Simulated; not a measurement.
# MnKCs2F6, a composed functional +U: a self-consistent calculation at fixed positions

Program: an electronic-structure code (development build), plane waves with its own PAW datasets. The cell is a slab in vacuum. It was generated, and needn't be a real material.

## Input

Lengths are in Å, energies in eV and positions fractional. Keys for the starting density, mixing and convergence are left out.

```yaml
crystal:
  lattice:
    - [6.233246, 0.0, 0.0]
    - [-3.479129, 5.47784, 0.0]
    - [0.0, 0.0, 15.799281]
  atoms:
    - { symbol: Mn, position: [0.239436, 0.820291, 0.195608] }
    - { symbol: K, position: [0.568639, 0.461457, 0.042036] }
    - { symbol: Cs, position: [0.52907, 0.437398, 0.28629] }
    - { symbol: Cs, position: [0.841795, 0.107289, 0.116419] }
    - { symbol: F, position: [0.493303, 0.935497, 0.26694] }
    - { symbol: F, position: [0.954863, 0.63932, 0.147333] }
    - { symbol: F, position: [0.367518, 0.066911, 0.132384] }
    - { symbol: F, position: [0.089738, 0.463301, 0.275959] }
    - { symbol: F, position: [0.060242, 0.949135, 0.261499] }
    - { symbol: F, position: [0.313443, 0.617044, 0.132982] }
kpoints:
  mp_grid: { grid: [4, 4, 1], shift: [0.5, 0.0, 0.0] }
magnetization:
  spin_polarized: false
scf:
  occupations: { method: gaussian, width: 0.031 }
  lower_state_search: "off"
hamiltonian:
  pseudopotentials: { kind: paw }
  xc: { exchange: r2scan, correlation: pbe }
  hubbard:
    projectors: all-electron-ortho-atomic
    sites: [{ species: Mn, l: d, u_eff: 2.66 }]
basis:
  ecutwfc: 500
```

## Result

- Free energy: -21680.1509 eV per cell, -2168.0151 eV per atom (its zero depends on the PAW datasets)
- Energy extrapolated to zero smearing: -21680.1509 eV per cell
- Valence electrons: 84
- k-points at the start of the run: 8
- Spin: not polarised

Electrons near each atom are the smooth valence density's integral over a sphere (radii in Å: Mn 1.40, K 1.40, Cs 1.40, F 0.96). The spheres may overlap, only waves up to 11 Å⁻¹ are summed, and the values aren't ionic charges.

| Atom | Electrons |
|---|---|
| Mn 1 | 16.67 |
| K 2 | 7.82 |
| Cs 3 | 6.70 |
| Cs 4 | 6.68 |
| F 5 | 6.79 |
| F 6 | 6.86 |
| F 7 | 6.88 |
| F 8 | 6.70 |
| F 9 | 6.73 |
| F 10 | 6.78 |

Eigenvalues of the Hubbard occupation matrices (for one spin):

- Mn 1 3d: 0.14 0.18 0.24 0.99 0.99

Long-wave Fourier components of the smooth valence density, as its integral over the cell times exp(-iG·r), in electrons:

| h k l | d, Å | Re | Im |
|---|---|---|---|
| 0 0 1 | 15.799 | 28.6 | -67.3 |
| 0 0 2 | 7.900 | -33.5 | -32.6 |
| 1 -1 0 | 5.569 | -13.9 | -11.1 |
| 0 1 0 | 5.478 | 0.47 | 13.8 |
| 0 0 3 | 5.266 | -15.7 | 9.62 |
| 1 0 0 | 5.262 | -3.48 | -19.2 |
| 1 -1 1 | 5.252 | -11.6 | 9.98 |
| 1 -1 -1 | 5.252 | 4.79 | -21.0 |
| 0 1 1 | 5.176 | 12.3 | -0.31 |
| 0 1 -1 | 5.176 | -16.1 | 8.44 |
| 1 0 1 | 4.992 | -23.4 | -4.36 |
| 1 0 -1 | 4.992 | 15.9 | -2.73 |
| 1 -1 2 | 4.552 | 8.59 | 14.5 |
| 1 -1 -2 | 4.552 | 21.3 | -7.77 |

This state isn't known to be the ground state.
